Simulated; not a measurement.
# Cu4Se3K, PBE: a self-consistent calculation at fixed positions

Program: an electronic-structure code (development build), plane waves with its own PAW datasets. The cell is strained, with displaced atoms. It was generated, and needn't be a real material.

## Input

Lengths are in Å, energies in eV and positions fractional. Keys for the starting density, mixing and convergence are left out.

```yaml
crystal:
  lattice:
    - [4.03346, -0.020833, 0.131585]
    - [-0.020833, 4.086391, -0.133122]
    - [0.318257, -0.321972, 9.3364]
  atoms:
    - { symbol: Cu, position: [0.014929, 0.486552, 0.166748] }
    - { symbol: Cu, position: [0.501585, 0.976713, 0.160821] }
    - { symbol: Cu, position: [0.968433, 0.494872, 0.831422] }
    - { symbol: Cu, position: [0.479979, 0.99087, 0.848397] }
    - { symbol: Se, position: [0.508936, 0.513472, 0.996617] }
    - { symbol: Se, position: [0.036367, 0.016297, 0.301041] }
    - { symbol: Se, position: [0.980698, 0.999317, 0.706069] }
    - { symbol: K, position: [0.500261, 0.514691, 0.491581] }
kpoints:
  mp_grid: { grid: [5, 5, 2], shift: [0.0, 0.5, 0.5] }
magnetization:
  spin_polarized: false
scf:
  occupations: { method: fermi_dirac }
  lower_state_search: "off"
hamiltonian:
  pseudopotentials: { kind: paw }
  xc: pbe
basis:
  ecutwfc: 420
```

## Result

- Free energy: -44448.0820 eV per cell, -5556.0103 eV per atom (its zero depends on the PAW datasets)
- Energy extrapolated to zero smearing: -44448.0287 eV per cell
- Valence electrons: 133
- k-points at the start of the run: 25
- Spin: not polarised

Electrons near each atom are the smooth valence density's integral over a sphere (radii in Å: Cu 1.40, Se 1.40, K 1.40). The spheres may overlap, only waves up to 11 Å⁻¹ are summed, and the values aren't ionic charges.

| Atom | Electrons |
|---|---|
| Cu 1 | 18.55 |
| Cu 2 | 18.65 |
| Cu 3 | 18.69 |
| Cu 4 | 18.58 |
| Se 5 | 15.28 |
| Se 6 | 15.25 |
| Se 7 | 15.23 |
| K 8 | 7.85 |

Long-wave Fourier components of the smooth valence density, as its integral over the cell times exp(-iG·r), in electrons:

| h k l | d, Å | Re | Im |
|---|---|---|---|
| 0 0 1 | 9.306 | 36.6 | -0.40 |
| 0 0 2 | 4.653 | -32.2 | 2.82 |
| 0 1 0 | 4.079 | 6.49 | 1.81 |
| 1 0 0 | 4.027 | 5.94 | -0.83 |
| 0 1 -1 | 3.831 | -11.0 | 1.96 |
| 1 0 1 | 3.788 | -22.0 | 1.81 |
| 0 1 1 | 3.648 | -12.3 | 1.46 |
| 1 0 -1 | 3.609 | -9.00 | -0.05 |
| 0 1 -2 | 3.174 | -32.2 | 1.29 |
| 1 0 2 | 3.150 | -37.9 | -0.02 |
| 0 0 3 | 3.102 | -35.1 | 0.74 |
| 0 1 2 | 2.971 | -28.6 | 2.56 |
| 1 0 -2 | 2.950 | -37.0 | 2.39 |
| 1 -1 0 | 2.876 | -20.0 | 2.07 |

This state isn't known to be the ground state.
